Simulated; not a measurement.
# P2Fe2Se6, PBE: a self-consistent calculation at fixed positions

Program: an electronic-structure code (development build), plane waves with its own PAW datasets. The cell is a slab in vacuum. It was generated, and needn't be a real material.

## Input

Lengths are in Å, energies in eV and positions fractional. Keys for the starting density, mixing and convergence are left out.

```yaml
crystal:
  lattice:
    - [6.353504, 0.0, 0.0]
    - [3.164346, 6.74398, 0.0]
    - [0.0, 0.0, 15.421312]
  atoms:
    - { symbol: P, position: [0.376017, 0.644942, 0.067167] }
    - { symbol: Fe, position: [0.991579, 0.402472, 0.167518] }
    - { symbol: Fe, position: [0.518149, 0.324122, 0.261875] }
    - { symbol: Se, position: [0.981768, 0.680232, 0.047157] }
    - { symbol: Se, position: [0.516284, 0.614766, 0.185901] }
    - { symbol: Se, position: [0.095361, 0.56047, 0.294684] }
    - { symbol: P, position: [0.505592, 0.329334, 0.032781] }
    - { symbol: Se, position: [0.85037, 0.239206, 0.023089] }
    - { symbol: Se, position: [0.971366, 0.044158, 0.268063] }
    - { symbol: Se, position: [0.442017, 0.112848, 0.132635] }
kpoints:
  mp_grid: { grid: [3, 3, 1], shift: [0.5, 0.5, 0.0] }
magnetization:
  spin_polarized: false
scf:
  occupations: { method: fermi_dirac }
  lower_state_search: "off"
hamiltonian:
  pseudopotentials: { kind: paw }
  xc: pbe
basis:
  ecutwfc: 420
```

## Result

- Free energy: -43280.8478 eV per cell, -4328.0848 eV per atom (its zero depends on the PAW datasets)
- Energy extrapolated to zero smearing: -43280.6084 eV per cell
- Valence electrons: 138
- k-points at the start of the run: 5
- Spin: not polarised

Electrons near each atom are the smooth valence density's integral over a sphere (radii in Å: P 1.39, Fe 1.40, Se 1.40). The spheres may overlap, only waves up to 11 Å⁻¹ are summed, and the values aren't ionic charges.

| Atom | Electrons |
|---|---|
| P 1 | 4.94 |
| Fe 2 | 15.05 |
| Fe 3 | 15.14 |
| Se 4 | 14.76 |
| Se 5 | 15.26 |
| Se 6 | 14.74 |
| P 7 | 4.97 |
| Se 8 | 15.16 |
| Se 9 | 14.61 |
| Se 10 | 14.79 |

Long-wave Fourier components of the smooth valence density, as its integral over the cell times exp(-iG·r), in electrons:

| h k l | d, Å | Re | Im |
|---|---|---|---|
| 0 0 1 | 15.421 | 56.8 | -96.0 |
| 0 0 2 | 7.711 | -28.1 | -42.4 |
| 0 1 0 | 6.744 | -27.6 | -21.8 |
| 0 1 1 | 6.179 | -24.0 | 11.6 |
| 0 1 -1 | 6.179 | 5.84 | -29.8 |
| 1 0 0 | 5.752 | 14.8 | 3.96 |
| 1 1 0 | 5.744 | 9.19 | 15.2 |
| 1 0 1 | 5.389 | 0.64 | 5.71 |
| 1 0 -1 | 5.389 | 8.80 | 14.2 |
| 1 1 1 | 5.383 | 10.0 | -7.26 |
| 1 1 -1 | 5.383 | -11.8 | 2.33 |
| 0 0 3 | 5.140 | 5.00 | 11.0 |
| 0 1 2 | 5.076 | 3.73 | 14.0 |
| 0 1 -2 | 5.076 | 14.6 | -0.81 |

This state isn't known to be the ground state.
